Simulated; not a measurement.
# N4Th4, r2SCAN: a self-consistent calculation at fixed positions

Program: an electronic-structure code (development build), plane waves with its own PAW datasets. The cell is strained, with displaced atoms. It was generated, and needn't be a real material.

## Input

Lengths are in Å, energies in eV and positions fractional. Keys for the starting density, mixing and convergence are left out.

```yaml
crystal:
  lattice:
    - [-5.082577, -0.024112, 0.004182]
    - [-0.004182, 0.001953, 5.060672]
    - [2.56331, 5.03474, 2.530198]
  atoms:
    - { symbol: "N", position: [0.747101, 0.253417, 0.513736] }
    - { symbol: "N", position: [0.241992, 0.75535, 0.473656] }
    - { symbol: "N", position: [0.005681, 0.506689, 0.000624] }
    - { symbol: "N", position: [0.513759, 0.995222, 0.996238] }
    - { symbol: Th, position: [0.023791, 0.016185, 0.008624] }
    - { symbol: Th, position: [0.497273, 0.514962, 0.012048] }
    - { symbol: Th, position: [0.759667, 0.751924, 0.49901] }
    - { symbol: Th, position: [0.240079, 0.220961, 0.485181] }
kpoints:
  mp_grid: { grid: [4, 4, 4], shift: [0.5, 0.5, 0.0] }
magnetization:
  spin_polarized: false
scf:
  occupations: { method: cold, width: 0.1799 }
  lower_state_search: "off"
hamiltonian:
  pseudopotentials: { kind: paw }
  xc: r2scan
total_charge: 1
basis:
  ecutwfc: 500
```

## Result

- Free energy: -54548.1002 eV per cell, -6818.5125 eV per atom (its zero depends on the PAW datasets)
- Energy extrapolated to zero smearing: -54548.0942 eV per cell
- Valence electrons: 67
- k-points at the start of the run: 32
- Spin: not polarised

Electrons near each atom are the smooth valence density's integral over a sphere (radii in Å: N 1.02, Th 1.40). The spheres may overlap, only waves up to 11 Å⁻¹ are summed, and the values aren't ionic charges.

| Atom | Electrons |
|---|---|
| N 1 | 4.93 |
| N 2 | 4.96 |
| N 3 | 4.96 |
| N 4 | 4.93 |
| Th 5 | 8.71 |
| Th 6 | 8.65 |
| Th 7 | 8.65 |
| Th 8 | 8.68 |

Long-wave Fourier components of the smooth valence density, as its integral over the cell times exp(-iG·r), in electrons:

| h k l | d, Å | Re | Im |
|---|---|---|---|
| 0 0 1 | 5.021 | 0.09 | -2.08 |
| 1 0 -1 | 4.552 | 0.75 | -1.00 |
| 0 1 1 | 4.521 | -0.91 | 0.28 |
| 0 1 0 | 4.518 | 1.47 | 0.36 |
| 1 0 0 | 4.517 | 0.97 | -0.97 |
| 1 1 0 | 3.589 | 0.02 | -2.04 |
| 1 -1 -1 | 3.583 | 0.03 | 3.14 |
| 1 1 -1 | 2.929 | 0.78 | 0.28 |
| 1 -1 -2 | 2.927 | 0.76 | 0.49 |
| 1 1 1 | 2.911 | 0.38 | -0.60 |
| 1 -1 0 | 2.907 | 0.68 | -0.45 |
| 1 0 -2 | 2.808 | -1.66 | -0.24 |
| 0 1 2 | 2.793 | -0.45 | 0.70 |
| 0 1 -1 | 2.791 | -1.17 | 0.12 |

This state isn't known to be the ground state.
